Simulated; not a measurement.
# NaOCN, PBE: a self-consistent calculation at fixed positions

Program: an electronic-structure code (development build), plane waves with its own PAW datasets. The cell is strained, with displaced atoms. It was generated, and needn't be a real material.

## Input

Lengths are in Å, energies in eV and positions fractional. Keys for the starting density, mixing and convergence are left out.

```yaml
crystal:
  lattice:
    - [1.154655, -3.457925, 0.033536]
    - [0.055186, 1.987603, -3.047606]
    - [4.426871, 3.539848, -0.081388]
  atoms:
    - { symbol: Na, position: [0.504524, 0.505825, 0.497944] }
    - { symbol: O, position: [0.920951, 0.071077, 0.759072] }
    - { symbol: C, position: [0.007228, 0.01046, 0.984578] }
    - { symbol: "N", position: [0.070847, 0.918713, 0.230427] }
kpoints:
  mp_grid: { grid: [6, 6, 4], shift: [0.5, 0.5, 0.0] }
magnetization:
  spin_polarized: false
scf:
  occupations: { method: fermi_dirac }
  lower_state_search: "off"
hamiltonian:
  pseudopotentials: { kind: paw }
  xc: pbe
basis:
  ecutwfc: 420
```

## Result

- Free energy: -2689.7008 eV per cell, -672.4252 eV per atom (its zero depends on the PAW datasets)
- Energy extrapolated to zero smearing: -2689.7008 eV per cell
- Valence electrons: 24
- k-points at the start of the run: 72
- Spin: not polarised

Electrons near each atom are the smooth valence density's integral over a sphere (radii in Å: Na 1.40, O 0.95, C 1.06, N 1.02). The spheres may overlap, only waves up to 11 Å⁻¹ are summed, and the values aren't ionic charges.

| Atom | Electrons |
|---|---|
| Na 1 | 8.28 |
| O 2 | 6.07 |
| C 3 | 5.46 |
| N 4 | 5.13 |

Long-wave Fourier components of the smooth valence density, as its integral over the cell times exp(-iG·r), in electrons:

| h k l | d, Å | Re | Im |
|---|---|---|---|
| 0 0 1 | 5.176 | -3.89 | 1.04 |
| 1 -1 -1 | 3.132 | 2.42 | -0.91 |
| 1 0 0 | 3.052 | 2.55 | 0.73 |
| 0 1 0 | 3.022 | 2.49 | -0.13 |
| 0 1 1 | 2.920 | 12.7 | 1.02 |
| 1 -1 0 | 2.901 | 13.1 | 0.89 |
| 1 0 -1 | 2.887 | 12.6 | -1.43 |
| 0 0 2 | 2.588 | 1.03 | 0.07 |
| 1 -1 -2 | 2.503 | 4.83 | -1.09 |
| 1 0 1 | 2.430 | 5.15 | 0.80 |
| 0 1 -1 | 2.381 | 5.08 | -1.48 |
| 0 1 2 | 2.238 | -9.14 | 0.39 |
| 1 0 -2 | 2.197 | -9.02 | -0.42 |
| 1 -1 1 | 2.180 | -8.72 | 0.58 |

This state isn't known to be the ground state.
